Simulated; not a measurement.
# Se4In2Cd, r2SCAN with spin-orbit coupling: a self-consistent calculation at fixed positions

Program: an electronic-structure code (development build), plane waves with its own PAW datasets. The cell is a known structure type with other elements put in, at an estimated volume. It was generated, and needn't be a real material.

## Input

Lengths are in Å, energies in eV and positions fractional. Keys for the starting density, mixing and convergence are left out.

```yaml
crystal:
  lattice:
    - [0.0, 6.093307, 0.0]
    - [6.093307, 0.0, 0.0]
    - [3.046654, 3.046654, -5.661782]
  atoms:
    - { symbol: Se, position: [0.405, 0.405, 0.73] }
    - { symbol: Se, position: [0.595, 0.135, 0.27] }
    - { symbol: Se, position: [0.865, 0.865, 0.73] }
    - { symbol: Se, position: [0.135, 0.595, 0.27] }
    - { symbol: In, position: [0.75, 0.25, 0.5] }
    - { symbol: In, position: [0.5, 0.5, 0.0] }
    - { symbol: Cd, position: [0.0, 0.0, 0.0] }
kpoints:
  mp_grid: { grid: [4, 4, 3], shift: [0.0, 0.0, 0.5] }
magnetization:
  noncollinear: true
  spin_orbit: true
scf:
  occupations: { method: fermi_dirac }
hamiltonian:
  pseudopotentials: { kind: paw_fr }
  xc: r2scan
basis:
  ecutwfc: 500
```

## Result

- Free energy: -41368.5508 eV per cell, -5909.7930 eV per atom (its zero depends on the PAW datasets)
- Energy extrapolated to zero smearing: -41368.5508 eV per cell
- Valence electrons: 110
- k-points at the start of the run: 26
- Spin: spinor wavefunctions, with every site's spin moment under 0.01 μB

Electrons near each atom are the smooth valence density's integral over a sphere (radii in Å: Se 1.40, In 1.40, Cd 1.40). The spheres may overlap, only waves up to 11 Å⁻¹ are summed, and the values aren't ionic charges.

| Atom | Electrons |
|---|---|
| Se 1 | 15.09 |
| Se 2 | 15.09 |
| Se 3 | 15.09 |
| Se 4 | 15.09 |
| In 5 | 11.61 |
| In 6 | 11.61 |
| Cd 7 | 18.52 |

Long-wave Fourier components of the smooth valence density, as the integral over the cell of the density times exp(-iG·r), in electrons:

| h k l | d, Å | Re | Im |
|---|---|---|---|
| 0 0 1 | 5.662 | 10.4 | 0.00 |
| 0 1 0 | 5.366 | 2.08 | -10.5 |
| 0 1 1 | 5.366 | 2.08 | 10.5 |
| 1 0 0 | 5.366 | 2.08 | 10.5 |
| 1 0 1 | 5.366 | 2.08 | -10.5 |
| 1 -1 0 | 4.309 | 16.8 | 0.00 |
| 1 1 1 | 4.309 | 16.8 | 0.00 |
| 1 1 0 | 3.429 | 31.2 | 46.2 |
| 1 -1 1 | 3.429 | 31.2 | 46.2 |
| 1 -1 -1 | 3.429 | 31.2 | -46.2 |
| 1 1 2 | 3.429 | 31.2 | -46.2 |
| 0 1 2 | 3.209 | 10.8 | -7.78 |
| 1 0 2 | 3.209 | 10.8 | 7.78 |
| 0 1 -1 | 3.209 | 10.8 | 7.78 |

This state isn't known to be the ground state.
